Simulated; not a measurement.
# GeBaAg2Se4, PBE: a self-consistent calculation at fixed positions

Program: an electronic-structure code (development build), plane waves with its own PAW datasets. The cell is strained, with displaced atoms. It was generated, and needn't be a real material. It carries a charge of +1 e.

## Input

Lengths are in Å, energies in eV and positions fractional. Keys for the starting density, mixing and convergence are left out.

```yaml
crystal:
  lattice:
    - [-3.595877, 3.70213, 4.194586]
    - [3.595995, -3.707572, 4.199476]
    - [3.594385, 3.706122, -4.199375]
  atoms:
    - { symbol: Ge, position: [0.498242, 0.494643, 0.997782], spin: 0.125 }
    - { symbol: Ba, position: [0.009893, 0.001857, 0.005024], spin: 0.125 }
    - { symbol: Ag, position: [0.707831, 0.206986, 0.494154], spin: 0.125 }
    - { symbol: Ag, position: [0.299898, 0.798452, 0.507677], spin: 0.125 }
    - { symbol: Se, position: [0.842398, 0.850714, 0.379285], spin: 0.125 }
    - { symbol: Se, position: [0.477088, 0.467553, 0.621741], spin: 0.125 }
    - { symbol: Se, position: [0.149064, 0.5334, 0.003713], spin: 0.125 }
    - { symbol: Se, position: [0.53859, 0.152584, 0.001361], spin: 0.125 }
kpoints:
  mp_grid: { grid: [3, 4, 4], shift: [0.5, 0.0, 0.0] }
magnetization:
  spin_polarized: true
scf:
  occupations: { method: fermi_dirac, width: 0.0299 }
hamiltonian:
  pseudopotentials: { kind: paw }
  xc: pbe
basis:
  ecutwfc: 420
total_charge: 1.0
```

## Result

- Free energy: -47315.4368 eV per cell, -5914.4296 eV per atom (its zero depends on the PAW datasets)
- Energy extrapolated to zero smearing: -47315.4299 eV per cell
- Valence electrons: 125
- k-points at the start of the run: 26
- Spin: collinear, with every site's spin moment under 0.01 μB

Electrons near each atom are the smooth valence density's integral over a sphere (radii in Å: Ge 1.40, Ba 1.40, Ag 1.40, Se 1.40). The spheres may overlap, only waves up to 11 Å⁻¹ are summed, and the values aren't ionic charges.

| Atom | Electrons |
|---|---|
| Ge 1 | 13.04 |
| Ba 2 | 7.26 |
| Ag 3 | 17.88 |
| Ag 4 | 17.85 |
| Se 5 | 14.95 |
| Se 6 | 14.95 |
| Se 7 | 14.93 |
| Se 8 | 14.97 |

Long-wave Fourier components of the smooth valence density, as the integral over the cell of the density times exp(-iG·r), in electrons:

| h k l | d, Å | Re | Im |
|---|---|---|---|
| 0 1 -1 | 5.558 | -24.9 | 0.24 |
| 1 0 0 | 5.551 | -26.3 | 1.46 |
| 0 1 0 | 5.461 | -7.04 | -0.72 |
| 1 0 -1 | 5.461 | -7.34 | -0.33 |
| 1 -1 0 | 5.161 | -7.28 | -0.36 |
| 0 0 1 | 5.159 | -6.47 | -0.23 |
| 1 1 -1 | 4.197 | -30.6 | 1.20 |
| 1 -1 1 | 3.704 | 8.92 | -0.35 |
| 1 -1 -1 | 3.595 | 6.53 | -0.69 |
| 0 2 -1 | 3.258 | 34.1 | -36.1 |
| 1 1 -2 | 3.257 | 34.8 | 35.6 |
| 2 0 -1 | 3.255 | 34.1 | -38.1 |
| 1 1 0 | 3.254 | 34.0 | 34.9 |
| 1 -2 1 | 3.067 | 5.27 | -24.6 |

This state isn't known to be the ground state.
